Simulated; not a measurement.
# Ga8Sr4, a composed functional: a self-consistent calculation at fixed positions

Program: an electronic-structure code (development build), plane waves with its own PAW datasets. The cell is a known structure type with other elements put in, at an estimated volume, with no exact symmetry. It was generated, and needn't be a real material.

## Input

Lengths are in Å, energies in eV and positions fractional. Keys for the starting density, mixing and convergence are left out.

```yaml
crystal:
  lattice:
    - [4.44145355, 0.06899048, -0.13194229]
    - [-2.16097997, 3.94382447, 0.17764647]
    - [-0.54098561, 0.52872411, 19.09527975]
  atoms:
    - { symbol: Ga, position: [0.343695, 0.641927, 0.16044] }
    - { symbol: Ga, position: [0.665026, 0.351839, 0.672737] }
    - { symbol: Ga, position: [0.323897, 0.661084, 0.339784] }
    - { symbol: Ga, position: [0.651108, 0.34931, 0.838756] }
    - { symbol: Sr, position: [0.013502, 0.985421, 0.997809] }
    - { symbol: Sr, position: [0.991087, 0.977321, 0.499803] }
    - { symbol: Ga, position: [0.365491, 0.673958, 0.613] }
    - { symbol: Ga, position: [0.686932, 0.287805, 0.12628] }
    - { symbol: Ga, position: [0.333408, 0.665323, 0.883319] }
    - { symbol: Ga, position: [0.660536, 0.323485, 0.388479] }
    - { symbol: Sr, position: [0.006178, 0.970977, 0.256642] }
    - { symbol: Sr, position: [0.982411, 0.969276, 0.752354] }
kpoints:
  mp_grid: { grid: [5, 5, 1], shift: [0.5, 0.0, 0.5] }
magnetization:
  spin_polarized: false
scf:
  occupations: { method: fermi_dirac }
  lower_state_search: "off"
hamiltonian:
  pseudopotentials: { kind: paw }
  xc:
    exchange: { pbe: { weight: 1.0, kappa: 1.236, mu: 0.1986 } }
    correlation: pbesol
basis:
  ecutwfc: 420
```

## Result

- Free energy: -44434.9306 eV per cell, -3702.9109 eV per atom (its zero depends on the PAW datasets)
- Energy extrapolated to zero smearing: -44434.7848 eV per cell
- Valence electrons: 144
- k-points at the start of the run: 13
- Spin: not polarised

Electrons near each atom are the smooth valence density's integral over a sphere (radii in Å: Ga 1.40, Sr 1.40). The spheres may overlap, only waves up to 11 Å⁻¹ are summed, and the values aren't ionic charges.

| Atom | Electrons |
|---|---|
| Ga 1 | 11.93 |
| Ga 2 | 11.93 |
| Ga 3 | 11.94 |
| Ga 4 | 11.95 |
| Sr 5 | 7.93 |
| Sr 6 | 7.96 |
| Ga 7 | 11.87 |
| Ga 8 | 11.90 |
| Ga 9 | 11.90 |
| Ga 10 | 11.88 |
| Sr 11 | 8.12 |
| Sr 12 | 8.13 |

Long-wave Fourier components of the smooth valence density, as its integral over the cell times exp(-iG·r), in electrons:

| h k l | d, Å | Re | Im |
|---|---|---|---|
| 0 0 1 | 19.047 | -0.49 | 0.20 |
| 0 0 2 | 9.524 | -18.2 | 2.12 |
| 0 0 3 | 6.349 | -2.65 | -1.48 |
| 0 0 4 | 4.762 | -40.0 | 3.49 |
| 0 1 0 | 3.972 | -17.5 | 2.64 |
| 0 1 1 | 3.934 | 3.98 | -3.92 |
| 1 0 0 | 3.927 | -19.2 | 1.31 |
| 1 0 -1 | 3.865 | 8.70 | 1.50 |
| 0 1 -1 | 3.845 | -2.99 | 0.69 |
| 1 0 1 | 3.828 | -6.16 | -3.39 |
| 1 -1 0 | 3.819 | -14.7 | -0.27 |
| 0 0 5 | 3.809 | -0.79 | 4.53 |
| 1 -1 -1 | 3.802 | -10.7 | -3.40 |
| 0 1 2 | 3.743 | 8.30 | 0.01 |

This state isn't known to be the ground state.
